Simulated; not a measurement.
# LaNi5, a composed functional: a self-consistent calculation at fixed positions

Program: an electronic-structure code (development build), plane waves with its own PAW datasets. The cell is a known structure type with other elements put in, at an estimated volume. It was generated, and needn't be a real material.

## Input

Lengths are in Å, energies in eV and positions fractional. Keys for the starting density, mixing and convergence are left out.

```yaml
crystal:
  lattice:
    - [2.552826, 4.421624, 0.0]
    - [-2.552826, 4.421624, 0.0]
    - [0.0, 0.0, 3.974636]
  atoms:
    - { symbol: La, position: [0.0, 0.0, 0.0] }
    - { symbol: Ni, position: [0.3333, 0.3334, 0.0] }
    - { symbol: Ni, position: [0.6666, 0.6667, 0.0] }
    - { symbol: Ni, position: [0.5, 0.5, 0.5] }
    - { symbol: Ni, position: [0.5, 0.0, 0.5] }
    - { symbol: Ni, position: [0.0, 0.5, 0.5] }
kpoints:
  mp_grid: { grid: [4, 4, 5], shift: [0.0, 0.0, 0.0] }
magnetization:
  spin_polarized: false
scf:
  occupations: { method: fermi_dirac }
  lower_state_search: "off"
hamiltonian:
  pseudopotentials: { kind: paw }
  xc: { exchange: b88, correlation: lda }
basis:
  ecutwfc: 420
```

## Result

- Free energy: -35733.2726 eV per cell, -5955.5454 eV per atom (its zero depends on the PAW datasets)
- Energy extrapolated to zero smearing: -35733.1499 eV per cell
- Valence electrons: 101
- k-points at the start of the run: 21
- Spin: not polarised

Electrons near each atom are the smooth valence density's integral over a sphere (radii in Å: La 1.40, Ni 1.38). The spheres may overlap, only waves up to 11 Å⁻¹ are summed, and the values aren't ionic charges.

| Atom | Electrons |
|---|---|
| La 1 | 8.35 |
| Ni 2 | 17.81 |
| Ni 3 | 17.81 |
| Ni 4 | 17.79 |
| Ni 5 | 17.80 |
| Ni 6 | 17.80 |

Long-wave Fourier components of the smooth valence density, as its integral over the cell times exp(-iG·r), in electrons:

| h k l | d, Å | Re | Im |
|---|---|---|---|
| 0 1 0 | 4.422 | -24.8 | 0.00 |
| 1 0 0 | 4.422 | -24.8 | 0.00 |
| 1 1 0 | 4.422 | -24.8 | 0.00 |
| 0 0 1 | 3.975 | -9.20 | 0.00 |
| 0 1 1 | 2.956 | 3.95 | 0.00 |
| 0 1 -1 | 2.956 | 3.95 | 0.00 |
| 1 0 1 | 2.956 | 3.95 | 0.00 |
| 1 0 -1 | 2.956 | 3.95 | 0.00 |
| 1 1 1 | 2.956 | 3.96 | 0.00 |
| 1 1 -1 | 2.956 | 3.96 | 0.00 |
| 1 -1 0 | 2.553 | 15.4 | 0.02 |
| 1 2 0 | 2.553 | 15.4 | -0.01 |
| 2 1 0 | 2.553 | 15.4 | 0.01 |
| 0 2 0 | 2.211 | 24.7 | 0.01 |

This state isn't known to be the ground state.
